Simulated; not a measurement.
# Co2TaGa, PBE: a self-consistent calculation at fixed positions

Program: an electronic-structure code (development build), plane waves with its own PAW datasets. The cell is disordered. It was generated, and needn't be a real material.

## Input

Lengths are in Å, energies in eV and positions fractional. Keys for the starting density, mixing and convergence are left out.

```yaml
crystal:
  lattice:
    - [3.94155, 0.391951, 0.524695]
    - [0.26154, 4.011022, 0.167805]
    - [0.346293, -0.215961, 3.76488]
  atoms:
    - { symbol: Co, position: [0.676257, 0.390656, 0.654295] }
    - { symbol: Co, position: [0.180548, 0.198141, 0.85517] }
    - { symbol: Ta, position: [0.860171, 0.751464, 0.101807] }
    - { symbol: Ga, position: [0.285239, 0.779892, 0.461547] }
kpoints:
  mp_grid: { grid: [5, 5, 5], shift: [0.5, 0.5, 0.0] }
magnetization:
  spin_polarized: false
scf:
  occupations: { method: fermi_dirac }
  lower_state_search: "off"
hamiltonian:
  pseudopotentials: { kind: paw }
  xc: pbe
basis:
  ecutwfc: 420
```

## Result

- Free energy: -23964.3661 eV per cell, -5991.0915 eV per atom (its zero depends on the PAW datasets)
- Energy extrapolated to zero smearing: -23964.2867 eV per cell
- Valence electrons: 60
- k-points at the start of the run: 63
- Spin: not polarised

Electrons near each atom are the smooth valence density's integral over a sphere (radii in Å: Co 1.39, Ta 1.40, Ga 1.40). The spheres may overlap, only waves up to 11 Å⁻¹ are summed, and the values aren't ionic charges.

| Atom | Electrons |
|---|---|
| Co 1 | 16.93 |
| Co 2 | 17.16 |
| Ta 3 | 11.44 |
| Ga 4 | 12.84 |

Long-wave Fourier components of the smooth valence density, as the integral over the cell of the density times exp(-iG·r), in electrons:

| h k l | d, Å | Re | Im |
|---|---|---|---|
| 0 1 0 | 3.962 | -4.46 | -3.67 |
| 1 0 0 | 3.843 | 2.78 | -3.74 |
| 0 0 1 | 3.694 | -2.61 | 15.1 |
| 1 1 0 | 3.034 | 5.77 | -13.4 |
| 1 0 1 | 3.015 | 12.4 | -3.15 |
| 0 1 -1 | 2.768 | -14.8 | -1.21 |
| 0 1 1 | 2.640 | 26.1 | -11.1 |
| 1 -1 0 | 2.546 | 4.79 | -13.0 |
| 1 1 1 | 2.521 | -10.0 | 6.28 |
| 1 0 -1 | 2.411 | 9.79 | 0.50 |
| 1 -1 1 | 2.294 | 24.0 | 10.3 |
| 1 1 -1 | 2.201 | -29.0 | 0.90 |
| 0 2 0 | 1.981 | -15.4 | 6.13 |
| 1 -1 -1 | 1.943 | 9.85 | -1.81 |

This state isn't known to be the ground state. Spin polarisation was switched off, and a magnetic state may lie much lower.
